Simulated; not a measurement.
# Cu12Cd3Ho3, PBE: a self-consistent calculation at fixed positions

Program: an electronic-structure code (development build), plane waves with its own PAW datasets. The cell is a slab in vacuum. It was generated, and needn't be a real material.

## Input

Lengths are in Å, energies in eV and positions fractional. Keys for the starting density, mixing and convergence are left out.

```yaml
crystal:
  lattice:
    - [5.143352, 0.0, 0.0]
    - [-2.605041, -4.485318, 0.0]
    - [0.0, 0.0, 20.095131]
  atoms:
    - { symbol: Cu, position: [0.647697, 0.84951, 0.168034] }
    - { symbol: Cu, position: [0.980829, 0.49928, 0.377232] }
    - { symbol: Cu, position: [0.305522, 0.186657, 0.590884] }
    - { symbol: Cu, position: [0.628365, 0.337894, 0.170302] }
    - { symbol: Cu, position: [0.982219, 0.995556, 0.382694] }
    - { symbol: Cu, position: [0.282041, 0.66025, 0.587435] }
    - { symbol: Cu, position: [0.48956, 0.522776, 0.065493] }
    - { symbol: Cu, position: [0.804341, 0.187319, 0.275814] }
    - { symbol: Cu, position: [0.127244, 0.817965, 0.487439] }
    - { symbol: Cu, position: [0.14805, 0.343372, 0.169664] }
    - { symbol: Cu, position: [0.485048, 0.019533, 0.383735] }
    - { symbol: Cu, position: [0.813447, 0.67745, 0.590467] }
    - { symbol: Cd, position: [0.144425, 0.858136, 0.092333] }
    - { symbol: Cd, position: [0.468767, 0.506854, 0.302999] }
    - { symbol: Cd, position: [0.813961, 0.180068, 0.508534] }
    - { symbol: Ho, position: [0.819112, 0.186488, 0.037214] }
    - { symbol: Ho, position: [0.134053, 0.837226, 0.246862] }
    - { symbol: Ho, position: [0.454335, 0.501924, 0.464212] }
kpoints:
  mp_grid: { grid: [4, 4, 1], shift: [0.0, 0.5, 0.0] }
magnetization:
  spin_polarized: false
scf:
  occupations: { method: fermi_dirac }
  lower_state_search: "off"
hamiltonian:
  pseudopotentials: { kind: paw }
  xc: pbe
basis:
  ecutwfc: 420
```

## Result

- Free energy: -138216.6446 eV per cell, -7678.7025 eV per atom (its zero depends on the PAW datasets)
- Energy extrapolated to zero smearing: -138215.5157 eV per cell
- Valence electrons: 351
- k-points at the start of the run: 8
- Spin: not polarised

Electrons near each atom are the smooth valence density's integral over a sphere (radii in Å: Cu 1.40, Cd 1.40, Ho 1.40). The spheres may overlap, only waves up to 11 Å⁻¹ are summed, and the values aren't ionic charges.

| Atom | Electrons |
|---|---|
| Cu 1 | 18.59 |
| Cu 2 | 18.57 |
| Cu 3 | 18.38 |
| Cu 4 | 18.60 |
| Cu 5 | 18.55 |
| Cu 6 | 18.43 |
| Cu 7 | 18.41 |
| Cu 8 | 18.55 |
| Cu 9 | 18.61 |
| Cu 10 | 18.59 |
| Cu 11 | 18.56 |
| Cu 12 | 18.41 |
| Cd 13 | 18.78 |
| Cd 14 | 18.81 |
| Cd 15 | 18.78 |
| Ho 16 | 18.93 |
| Ho 17 | 19.01 |
| Ho 18 | 19.01 |

Long-wave Fourier components of the smooth valence density, as its integral over the cell times exp(-iG·r), in electrons:

| h k l | d, Å | Re | Im |
|---|---|---|---|
| 0 0 1 | 20.095 | -75.8 | -144 |
| 0 0 2 | 10.048 | 39.6 | -55.6 |
| 0 0 3 | 6.698 | -24.4 | -1.84 |
| 0 0 4 | 5.024 | -29.2 | -39.8 |
| 0 1 0 | 4.485 | -5.41 | -2.58 |
| 1 -1 0 | 4.476 | 0.52 | -0.51 |
| 1 0 0 | 4.448 | 5.40 | -2.85 |
| 0 1 1 | 4.378 | -16.4 | -22.2 |
| 0 1 -1 | 4.378 | 13.3 | -12.2 |
| 1 -1 1 | 4.369 | 15.6 | 26.0 |
| 1 -1 -1 | 4.369 | -6.13 | 9.33 |
| 1 0 1 | 4.343 | 0.91 | 19.0 |
| 1 0 -1 | 4.343 | -27.0 | 22.5 |
| 0 1 2 | 4.096 | 7.39 | 24.0 |

This state isn't known to be the ground state.
